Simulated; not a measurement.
# Cu2Na2O4, PBE +U with spin-orbit coupling: a self-consistent calculation at fixed positions

Program: an electronic-structure code (development build), plane waves with its own PAW datasets. The cell is a known structure type with other elements put in, at an estimated volume. It was generated, and needn't be a real material.

## Input

Lengths are in Å, energies in eV and positions fractional. Keys for the starting density, mixing and convergence are left out.

```yaml
crystal:
  lattice:
    - [1.490888, 0.860767, 5.430924]
    - [-1.490888, 2.582292, 0.0]
    - [1.490888, 4.303817, -5.430924]
  atoms:
    - { symbol: Cu, position: [0.0, 0.5, 0.5], spin: 1, spin_axis: [0.26169, 0.15108, 0.95325] }
    - { symbol: Cu, position: [0.5, 0.5, 0.0], spin: 1, spin_axis: [0.26169, 0.15108, 0.95325] }
    - { symbol: Na, position: [0.0, 0.0, 0.0] }
    - { symbol: Na, position: [0.5, 0.0, 0.5] }
    - { symbol: O, position: [0.47, 0.235, 0.765] }
    - { symbol: O, position: [0.97, 0.235, 0.265] }
    - { symbol: O, position: [0.03, 0.765, 0.735] }
    - { symbol: O, position: [0.53, 0.765, 0.235] }
kpoints:
  mp_grid: { grid: [4, 7, 4], shift: [0.5, 0.0, 0.0] }
magnetization:
  noncollinear: true
  spin_orbit: true
scf:
  occupations: { method: fermi_dirac, width: 0.0266 }
hamiltonian:
  pseudopotentials: { kind: paw_fr }
  xc: pbe
  hubbard:
    projectors: all-electron-ortho-atomic
    sites: [{ species: Cu, l: d, u_eff: 1.91 }]
basis:
  ecutwfc: 420
```

## Result

- Free energy: -18489.6835 eV per cell, -2311.2104 eV per atom (its zero depends on the PAW datasets)
- Energy extrapolated to zero smearing: -18489.6835 eV per cell
- Valence electrons: 80
- k-points at the start of the run: 56
- Spin: spinor wavefunctions
- Total spin moment of the cell: about (1.0, 0.6, 3.8) μB

Electrons near each atom are the smooth valence density's integral over a sphere (radii in Å: Cu 1.40, Na 1.40, O 0.95). The spheres may overlap, only waves up to 11 Å⁻¹ are summed, and the values aren't ionic charges. The spin moments are the program's own, under a smooth weight round each atom that overlaps its neighbours', so an atom can show some of a neighbour's spin and they needn't add up to the total.

| Atom | Electrons | Spin moment (x, y, z), μB |
|---|---|---|
| Cu 1 | 18.93 | 0.24, 0.14, 0.90 |
| Cu 2 | 18.93 | 0.24, 0.14, 0.90 |
| Na 3 | 8.50 | 0.01, 0.01, 0.05 |
| Na 4 | 8.50 | 0.01, 0.01, 0.05 |
| O 5 | 5.59 | 0.15, 0.09, 0.55 |
| O 6 | 5.59 | 0.15, 0.09, 0.55 |
| O 7 | 5.59 | 0.15, 0.09, 0.55 |
| O 8 | 5.59 | 0.15, 0.09, 0.55 |

Eigenvalues of the Hubbard occupation matrices (spin and orbital together):

- Cu 1 3d: 0.60 0.60 0.99 0.99 0.99 0.99 0.99 1.00 1.00 1.00
- Cu 2 3d: 0.60 0.60 0.99 0.99 0.99 0.99 0.99 1.00 1.00 1.00

Long-wave Fourier components of the smooth valence density, as its integral over the cell times exp(-iG·r), in electrons:

| h k l | d, Å | Re | Im |
|---|---|---|---|
| 1 0 -1 | 5.431 | -24.6 | 0.00 |
| 2 0 -2 | 2.716 | 26.0 | 0.00 |
| 0 1 0 | 2.550 | -12.7 | 0.00 |
| 1 0 1 | 2.550 | -12.7 | 0.00 |
| 0 1 2 | 2.550 | -12.7 | 0.00 |
| 0 0 2 | 2.462 | 23.2 | 0.00 |
| 1 -1 -1 | 2.462 | 23.2 | 0.00 |
| 1 1 1 | 2.462 | 23.2 | 0.00 |
| 1 1 -1 | 2.181 | 47.9 | 0.00 |
| 2 0 0 | 2.181 | 47.9 | 0.00 |
| 1 -1 -3 | 2.181 | 47.9 | 0.00 |
| 2 1 0 | 2.024 | -6.68 | 0.00 |
| 1 0 -3 | 2.024 | -6.68 | 0.00 |
| 2 -1 -2 | 2.024 | -6.68 | 0.00 |

This state isn't known to be the ground state.
